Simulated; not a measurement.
# Cu2P8, r2SCANh: a self-consistent calculation at fixed positions

Program: an electronic-structure code (development build), plane waves with its own PAW datasets. The cell is a known structure type with other elements put in, at an estimated volume. It was generated, and needn't be a real material.

## Input

Lengths are in Å, energies in eV and positions fractional. Keys for the starting density, mixing and convergence are left out.

```yaml
crystal:
  lattice:
    - [5.131575, 0.0, 0.0]
    - [0.0, 5.053677, 0.0]
    - [1.227206, 0.0, 7.35715]
  atoms:
    - { symbol: Cu, position: [0.0, 0.0, 0.0] }
    - { symbol: Cu, position: [0.0, 0.5, 0.5] }
    - { symbol: P, position: [0.259, 0.295, 0.75] }
    - { symbol: P, position: [0.741, 0.795, 0.75] }
    - { symbol: P, position: [0.741, 0.705, 0.25] }
    - { symbol: P, position: [0.259, 0.205, 0.25] }
    - { symbol: P, position: [0.398, 0.897, 0.403] }
    - { symbol: P, position: [0.602, 0.397, 0.097] }
    - { symbol: P, position: [0.602, 0.103, 0.597] }
    - { symbol: P, position: [0.398, 0.603, 0.903] }
kpoints:
  mp_grid: { grid: [2, 2, 2], shift: [0, 0, 0] }
magnetization:
  spin_polarized: false
scf:
  occupations: { method: fermi_dirac }
hamiltonian:
  pseudopotentials: { kind: paw }
  xc: r2scanh
basis:
  ecutwfc: 500
```

## Result

The hybrid ran on the mesh above. Its free energy and density were then corrected to a 4×4×3 mesh, by adding the change that an r2SCAN run showed between the two meshes.

- Free energy: -19332.5393 eV per cell, -1933.2539 eV per atom (its zero depends on the PAW datasets)
- Valence electrons: 78
- k-points at the start of the run: 8
- Spin: not polarised

Electrons near each atom are the smooth valence density's integral over a sphere (radii in Å: Cu 1.40, P 1.39). The spheres may overlap, only waves up to 11 Å⁻¹ are summed, and the values aren't ionic charges.

| Atom | Electrons |
|---|---|
| Cu 1 | 18.20 |
| Cu 2 | 18.20 |
| P 3 | 4.75 |
| P 4 | 4.75 |
| P 5 | 4.75 |
| P 6 | 4.75 |
| P 7 | 4.94 |
| P 8 | 4.94 |
| P 9 | 4.94 |
| P 10 | 4.94 |

Long-wave Fourier components of the smooth valence density, as its integral over the cell times exp(-iG·r), in electrons:

| h k l | d, Å | Re | Im |
|---|---|---|---|
| 1 0 0 | 5.062 | 22.5 | 0.00 |
| 0 1 1 | 4.166 | 25.3 | 0.00 |
| 0 1 -1 | 4.166 | 25.3 | 0.00 |
| 0 0 2 | 3.679 | 25.0 | 0.00 |
| 1 1 0 | 3.576 | -5.66 | 0.00 |
| 1 -1 0 | 3.576 | 5.66 | 0.00 |
| 1 1 1 | 3.374 | 30.4 | 0.00 |
| 1 -1 1 | 3.374 | 30.4 | 0.00 |
| 1 0 2 | 3.240 | 32.9 | 0.00 |
| 1 1 -1 | 3.079 | 37.4 | 0.00 |
| 1 -1 -1 | 3.079 | 37.4 | 0.00 |
| 0 1 2 | 2.974 | -3.80 | 0.00 |
| 0 1 -2 | 2.974 | 3.80 | 0.00 |
| 1 0 -2 | 2.767 | 23.5 | 0.00 |

This state isn't known to be the ground state.
